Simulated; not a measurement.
# O8Ta2Lu2, PBE: a self-consistent calculation at fixed positions

Program: an electronic-structure code (development build), plane waves with its own PAW datasets. The cell is strained, with displaced atoms. It was generated, and needn't be a real material.

## Input

Lengths are in Å, energies in eV and positions fractional. Keys for the starting density, mixing and convergence are left out.

```yaml
crystal:
  lattice:
    - [5.261198, 0.000519, -0.001981]
    - [0.000538, 5.443929, -0.000471]
    - [-0.540222, -0.00049, 5.052067]
  atoms:
    - { symbol: O, position: [0.100184, 0.097343, 0.257729] }
    - { symbol: O, position: [0.410622, 0.062343, 0.755913] }
    - { symbol: O, position: [0.893729, 0.927966, 0.741961] }
    - { symbol: O, position: [0.586297, 0.907402, 0.251475] }
    - { symbol: O, position: [0.517216, 0.442739, 0.270499] }
    - { symbol: O, position: [0.010655, 0.436816, 0.72522] }
    - { symbol: O, position: [0.502577, 0.556473, 0.72979] }
    - { symbol: O, position: [0.996947, 0.564976, 0.262505] }
    - { symbol: Ta, position: [0.249506, 0.319195, 0.020506] }
    - { symbol: Ta, position: [0.739308, 0.679541, 0.984249] }
    - { symbol: Lu, position: [0.264378, 0.779622, 0.497416] }
    - { symbol: Lu, position: [0.733508, 0.21929, 0.487959] }
kpoints:
  mp_grid: { grid: [4, 4, 4], shift: [0.5, 0.5, 0.5] }
magnetization:
  spin_polarized: false
scf:
  occupations: { method: fermi_dirac }
  lower_state_search: "off"
hamiltonian:
  pseudopotentials: { kind: paw }
  xc: pbe
basis:
  ecutwfc: 420
```

## Result

- Free energy: -53882.6870 eV per cell, -4490.2239 eV per atom (its zero depends on the PAW datasets)
- Energy extrapolated to zero smearing: -53882.6870 eV per cell
- Valence electrons: 124
- k-points at the start of the run: 32
- Spin: not polarised

Electrons near each atom are the smooth valence density's integral over a sphere (radii in Å: O 0.95, Ta 1.40, Lu 1.40). The spheres may overlap, only waves up to 11 Å⁻¹ are summed, and the values aren't ionic charges.

| Atom | Electrons |
|---|---|
| O 1 | 5.72 |
| O 2 | 5.68 |
| O 3 | 5.68 |
| O 4 | 5.71 |
| O 5 | 5.89 |
| O 6 | 5.76 |
| O 7 | 5.90 |
| O 8 | 5.80 |
| Ta 9 | 11.55 |
| Ta 10 | 11.67 |
| Lu 11 | 23.28 |
| Lu 12 | 23.36 |

Long-wave Fourier components of the smooth valence density, as the integral over the cell of the density times exp(-iG·r), in electrons:

| h k l | d, Å | Re | Im |
|---|---|---|---|
| 0 1 0 | 5.444 | -1.35 | 0.22 |
| 1 0 0 | 5.231 | -5.34 | 0.47 |
| 0 0 1 | 5.052 | -26.5 | -2.23 |
| 1 0 -1 | 3.845 | 3.44 | -0.09 |
| 1 1 0 | 3.772 | 16.5 | -1.76 |
| 1 -1 0 | 3.772 | -18.6 | 1.33 |
| 0 1 -1 | 3.703 | -9.06 | -0.66 |
| 0 1 1 | 3.703 | -14.4 | 0.68 |
| 1 0 1 | 3.454 | 2.24 | -0.09 |
| 1 1 -1 | 3.141 | -45.3 | 0.30 |
| 1 -1 -1 | 3.140 | 46.8 | -0.86 |
| 1 -1 1 | 2.917 | 44.4 | 1.14 |
| 1 1 1 | 2.917 | -44.7 | -1.58 |
| 0 2 0 | 2.722 | -16.5 | -0.04 |

This state isn't known to be the ground state.
